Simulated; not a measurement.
# V2F4, a composed functional: a self-consistent calculation at fixed positions

Program: an electronic-structure code (development build), plane waves with its own PAW datasets. The cell is a known structure type with other elements put in, at an estimated volume. It was generated, and needn't be a real material.

## Input

Lengths are in Å, energies in eV and positions fractional. Keys for the starting density, mixing and convergence are left out.

```yaml
crystal:
  lattice:
    - [4.86528592, 0.0, 0.0]
    - [0.0, 4.86528592, 0.0]
    - [0.0, 0.0, 3.01695775]
  atoms:
    - { symbol: V, position: [0.0, 0.0, 0.0] }
    - { symbol: V, position: [0.5, 0.5, 0.5] }
    - { symbol: F, position: [0.6999, 0.6999, 0.0] }
    - { symbol: F, position: [0.8001, 0.1999, 0.5] }
    - { symbol: F, position: [0.3001, 0.3001, 0.0] }
    - { symbol: F, position: [0.1999, 0.8001, 0.5] }
kpoints:
  mp_grid: { grid: [4, 4, 6], shift: [0.5, 0.5, 0.5] }
magnetization:
  spin_polarized: false
scf:
  occupations: { method: methfessel_paxton, width: 0.0845 }
  lower_state_search: "off"
hamiltonian:
  pseudopotentials: { kind: paw }
  xc: { exchange: { rpbe: 0.65, b88: 0.35 }, correlation: lda }
basis:
  ecutwfc: 420
```

## Result

- Free energy: -9162.8136 eV per cell, -1527.1356 eV per atom (its zero depends on the PAW datasets)
- Energy extrapolated to zero smearing: -9162.8133 eV per cell
- Valence electrons: 54
- k-points at the start of the run: 9
- Spin: not polarised

Electrons near each atom are the smooth valence density's integral over a sphere (radii in Å: V 1.40, F 0.96). The spheres may overlap, only waves up to 11 Å⁻¹ are summed, and the values aren't ionic charges.

| Atom | Electrons |
|---|---|
| V 1 | 12.45 |
| V 2 | 12.45 |
| F 3 | 6.79 |
| F 4 | 6.79 |
| F 5 | 6.79 |
| F 6 | 6.79 |

Long-wave Fourier components of the smooth valence density, as its integral over the cell times exp(-iG·r), in electrons:

| h k l | d, Å | Re | Im |
|---|---|---|---|
| 1 1 0 | 3.440 | 20.5 | 0.00 |
| 1 -1 0 | 3.440 | 20.5 | 0.00 |
| 0 1 1 | 2.564 | 8.73 | 0.00 |
| 0 1 -1 | 2.564 | 8.73 | 0.00 |
| 1 0 1 | 2.564 | 8.73 | 0.00 |
| 1 0 -1 | 2.564 | 8.73 | 0.00 |
| 0 2 0 | 2.433 | -1.16 | 0.00 |
| 2 0 0 | 2.433 | -1.16 | 0.00 |
| 1 1 1 | 2.268 | -16.4 | 0.00 |
| 1 1 -1 | 2.268 | -16.4 | 0.00 |
| 1 -1 1 | 2.268 | 16.4 | 0.00 |
| 1 -1 -1 | 2.268 | 16.4 | 0.00 |
| 1 2 0 | 2.176 | 9.82 | 0.00 |
| 1 -2 0 | 2.176 | -9.82 | 0.00 |

This state isn't known to be the ground state.
